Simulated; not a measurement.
# Cu6S8P2, r2SCAN +U: a self-consistent calculation at fixed positions

Program: an electronic-structure code (development build), plane waves with its own PAW datasets. The cell is a crystal's, with a point defect. It was generated, and needn't be a real material. It carries a charge of -1 e.

## Input

Lengths are in Å, energies in eV and positions fractional. Keys for the starting density, mixing and convergence are left out.

```yaml
crystal:
  lattice:
    - [6.495975, -0.012713, -0.022022]
    - [-0.014622, 7.570575, -0.001612]
    - [-0.021068, -0.001341, 6.366649]
  atoms:
    - { symbol: Cu, position: [0.182536, 0.005509, 0.481548] }
    - { symbol: Cu, position: [0.855604, 0.483596, 0.03094] }
    - { symbol: S, position: [0.300012, 0.259128, 0.338078] }
    - { symbol: S, position: [0.681723, 0.241991, 0.845507] }
    - { symbol: S, position: [0.652731, 0.775606, 0.894807] }
    - { symbol: S, position: [0.335562, 0.735044, 0.327017] }
    - { symbol: P, position: [0.832268, 0.999366, 0.032818] }
    - { symbol: P, position: [0.205501, 0.518398, 0.474017] }
    - { symbol: Cu, position: [0.338598, 0.239966, 0.966984] }
    - { symbol: S, position: [0.641311, 0.258792, 0.490425] }
    - { symbol: Cu, position: [0.670794, 0.73497, 0.470829] }
    - { symbol: Cu, position: [0.347109, 0.766484, 0.015748] }
    - { symbol: S, position: [0.866448, 0.003419, 0.364542] }
    - { symbol: S, position: [0.195835, 0.461008, 0.869357] }
    - { symbol: S, position: [0.145543, 0.006974, 0.903963] }
    - { symbol: Cu, position: [0.866277, 0.505423, 0.392478] }
kpoints:
  mp_grid: { grid: [3, 3, 3], shift: [0.0, 0.5, 0.5] }
magnetization:
  spin_polarized: false
scf:
  occupations: { method: fermi_dirac, width: 0.0795 }
  lower_state_search: "off"
hamiltonian:
  pseudopotentials: { kind: paw }
  xc: r2scan
  hubbard:
    projectors: all-electron-ortho-atomic
    sites: [{ species: Cu, l: d, u_eff: 2.57 }]
total_charge: -1
basis:
  ecutwfc: 500
```

## Result

- Free energy: -48540.6511 eV per cell, -3033.7907 eV per atom (its zero depends on the PAW datasets)
- Energy extrapolated to zero smearing: -48540.5988 eV per cell
- Valence electrons: 173
- k-points at the start of the run: 14
- Spin: not polarised

Electrons near each atom are the smooth valence density's integral over a sphere (radii in Å: Cu 1.40, S 1.32, P 1.39). The spheres may overlap, only waves up to 11 Å⁻¹ are summed, and the values aren't ionic charges.

| Atom | Electrons |
|---|---|
| Cu 1 | 18.64 |
| Cu 2 | 18.35 |
| S 3 | 5.41 |
| S 4 | 5.35 |
| S 5 | 5.42 |
| S 6 | 5.79 |
| P 7 | 4.81 |
| P 8 | 4.71 |
| Cu 9 | 19.15 |
| S 10 | 5.25 |
| Cu 11 | 18.45 |
| Cu 12 | 19.09 |
| S 13 | 5.53 |
| S 14 | 5.50 |
| S 15 | 5.49 |
| Cu 16 | 18.71 |

Eigenvalues of the Hubbard occupation matrices (for one spin):

- Cu 1 3d: 0.97 0.98 0.98 0.99 0.99
- Cu 2 3d: 0.98 0.99 0.99 0.99 0.99
- Cu 9 3d: 0.96 0.97 0.98 0.99 0.99
- Cu 11 3d: 0.97 0.99 0.99 0.99 0.99
- Cu 12 3d: 0.96 0.97 0.98 0.98 0.99
- Cu 16 3d: 0.96 0.98 0.99 0.99 0.99

Long-wave Fourier components of the smooth valence density, as the integral over the cell of the density times exp(-iG·r), in electrons:

| h k l | d, Å | Re | Im |
|---|---|---|---|
| 0 1 0 | 7.571 | -11.4 | 9.68 |
| 1 0 0 | 6.496 | 1.03 | -4.90 |
| 0 0 1 | 6.367 | 4.66 | -18.3 |
| 1 -1 0 | 4.939 | 1.62 | -25.3 |
| 1 1 0 | 4.920 | -23.2 | -43.2 |
| 0 1 -1 | 4.874 | -20.4 | -23.1 |
| 0 1 1 | 4.872 | -0.42 | -4.27 |
| 1 0 -1 | 4.562 | -21.1 | -11.3 |
| 1 0 1 | 4.532 | -4.01 | -29.3 |
| 1 -1 -1 | 3.912 | -15.5 | -0.54 |
| 1 1 -1 | 3.903 | 16.6 | 7.15 |
| 1 -1 1 | 3.893 | -26.4 | 13.3 |
| 1 1 1 | 3.883 | -11.6 | 15.6 |
| 0 2 0 | 3.785 | -1.89 | 0.90 |

This state isn't known to be the ground state.
